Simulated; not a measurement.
# Th2Pb2, r2SCAN: a self-consistent calculation at fixed positions

Program: an electronic-structure code (development build), plane waves with its own PAW datasets. The cell matches entry 2310898 of the Crystallography Open Database, at 0.986 times its volume per atom.

## Input

Lengths are in Å, energies in eV and positions fractional. Keys for the starting density, mixing and convergence are left out.

```yaml
crystal:
  lattice:
    - [0.0, 4.523202, 0.0]
    - [4.523202, 0.0, 0.0]
    - [2.261601, 2.261601, -5.616931]
  atoms:
    - { symbol: Th, position: [0.0, 0.0, 0.0] }
    - { symbol: Th, position: [0.75, 0.25, 0.5] }
    - { symbol: Pb, position: [0.5, 0.5, 0.0] }
    - { symbol: Pb, position: [0.25, 0.75, 0.5] }
kpoints:
  mp_grid: { grid: [4, 4, 3], shift: [0.0, 0.0, 0.0] }
magnetization:
  spin_polarized: false
scf:
  occupations: { method: methfessel_paxton, width: 0.0241 }
  lower_state_search: "off"
hamiltonian:
  pseudopotentials: { kind: paw }
  xc: r2scan
basis:
  ecutwfc: 500
```

## Result

- Free energy: -50332.0758 eV per cell, -12583.0189 eV per atom (its zero depends on the PAW datasets)
- Energy extrapolated to zero smearing: -50332.0757 eV per cell
- Valence electrons: 52
- k-points at the start of the run: 17
- Spin: not polarised

Electrons near each atom are the smooth valence density's integral over a sphere (radii in Å: Th 1.40, Pb 1.40). The spheres may overlap, only waves up to 11 Å⁻¹ are summed, and the values aren't ionic charges.

| Atom | Electrons |
|---|---|
| Th 1 | 8.55 |
| Th 2 | 8.55 |
| Pb 3 | 12.27 |
| Pb 4 | 12.27 |

Long-wave Fourier components of the smooth valence density, as its integral over the cell times exp(-iG·r), in electrons:

| h k l | d, Å | Re | Im |
|---|---|---|---|
| 0 1 0 | 4.196 | -3.56 | 3.56 |
| 0 1 1 | 4.196 | -3.55 | -3.55 |
| 1 0 0 | 4.196 | -3.56 | -3.56 |
| 1 0 1 | 4.196 | -3.55 | 3.55 |
| 0 1 2 | 2.884 | -3.84 | 3.84 |
| 0 1 -1 | 2.884 | -3.85 | -3.85 |
| 1 0 2 | 2.884 | -3.84 | -3.84 |
| 1 0 -1 | 2.884 | -3.85 | 3.85 |
| 0 0 2 | 2.808 | 20.6 | 0.00 |
| 1 1 0 | 2.779 | 20.0 | 0.00 |
| 1 1 2 | 2.779 | 20.0 | 0.00 |
| 1 -1 1 | 2.779 | 20.0 | 0.00 |
| 1 -1 -1 | 2.779 | 20.0 | 0.00 |
| 0 2 1 | 2.262 | 13.8 | 0.00 |

This state isn't known to be the ground state.
